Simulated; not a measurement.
# Ba3C2Ni2, r2SCAN: a self-consistent calculation at fixed positions

Program: an electronic-structure code (development build), plane waves with its own PAW datasets. The cell is a known structure type with other elements put in, then strained and with its atoms displaced. It was generated, and needn't be a real material.

## Input

Lengths are in Å, energies in eV and positions fractional. Keys for the starting density, mixing and convergence are left out.

```yaml
crystal:
  lattice:
    - [0.037913, -0.014324, 4.931784]
    - [4.005724, 0.013962, 0.031369]
    - [2.016404, 9.50055, -2.477794]
  atoms:
    - { symbol: Ba, position: [0.013789, 0.509096, 0.000692] }
    - { symbol: C, position: [0.379671, 0.644498, 0.736346] }
    - { symbol: C, position: [0.633302, 0.322932, 0.273814] }
    - { symbol: Ni, position: [0.448607, 0.075984, 0.882915] }
    - { symbol: Ni, position: [0.574616, 0.941202, 0.120976] }
    - { symbol: Ba, position: [0.183327, 0.802779, 0.36571] }
    - { symbol: Ba, position: [0.816854, 0.200329, 0.631624] }
kpoints:
  mp_grid: { grid: [4, 5, 2], shift: [0.0, 0.5, 0.5] }
magnetization:
  spin_polarized: false
scf:
  occupations: { method: fermi_dirac }
  lower_state_search: "off"
hamiltonian:
  pseudopotentials: { kind: paw }
  xc: r2scan
basis:
  ecutwfc: 500
```

## Result

- Free energy: -30081.2552 eV per cell, -4297.3222 eV per atom (its zero depends on the PAW datasets)
- Energy extrapolated to zero smearing: -30081.1272 eV per cell
- Valence electrons: 74
- k-points at the start of the run: 20
- Spin: not polarised

Electrons near each atom are the smooth valence density's integral over a sphere (radii in Å: Ba 1.40, C 1.06, Ni 1.38). The spheres may overlap, only waves up to 11 Å⁻¹ are summed, and the values aren't ionic charges.

| Atom | Electrons |
|---|---|
| Ba 1 | 7.35 |
| C 2 | 3.19 |
| C 3 | 3.20 |
| Ni 4 | 17.37 |
| Ni 5 | 17.37 |
| Ba 6 | 7.35 |
| Ba 7 | 7.34 |

Long-wave Fourier components of the smooth valence density, as its integral over the cell times exp(-iG·r), in electrons:

| h k l | d, Å | Re | Im |
|---|---|---|---|
| 0 0 1 | 9.486 | 21.8 | -0.42 |
| 1 0 -1 | 4.780 | -23.2 | 1.31 |
| 1 0 0 | 4.766 | -23.1 | 1.82 |
| 0 0 2 | 4.743 | 0.64 | 0.30 |
| 0 1 1 | 3.925 | 23.8 | -1.94 |
| 0 1 0 | 3.913 | 22.5 | -1.57 |
| 1 0 -2 | 3.900 | -13.1 | 0.56 |
| 1 0 1 | 3.878 | -12.2 | 0.20 |
| 0 1 2 | 3.394 | 5.37 | -0.72 |
| 0 1 -1 | 3.373 | 4.37 | 0.54 |
| 0 0 3 | 3.162 | -5.48 | 0.55 |
| 1 1 0 | 3.133 | -19.0 | 4.26 |
| 1 -1 -1 | 3.086 | -19.2 | -0.25 |
| 1 0 -3 | 3.016 | 18.7 | -0.56 |

This state isn't known to be the ground state.
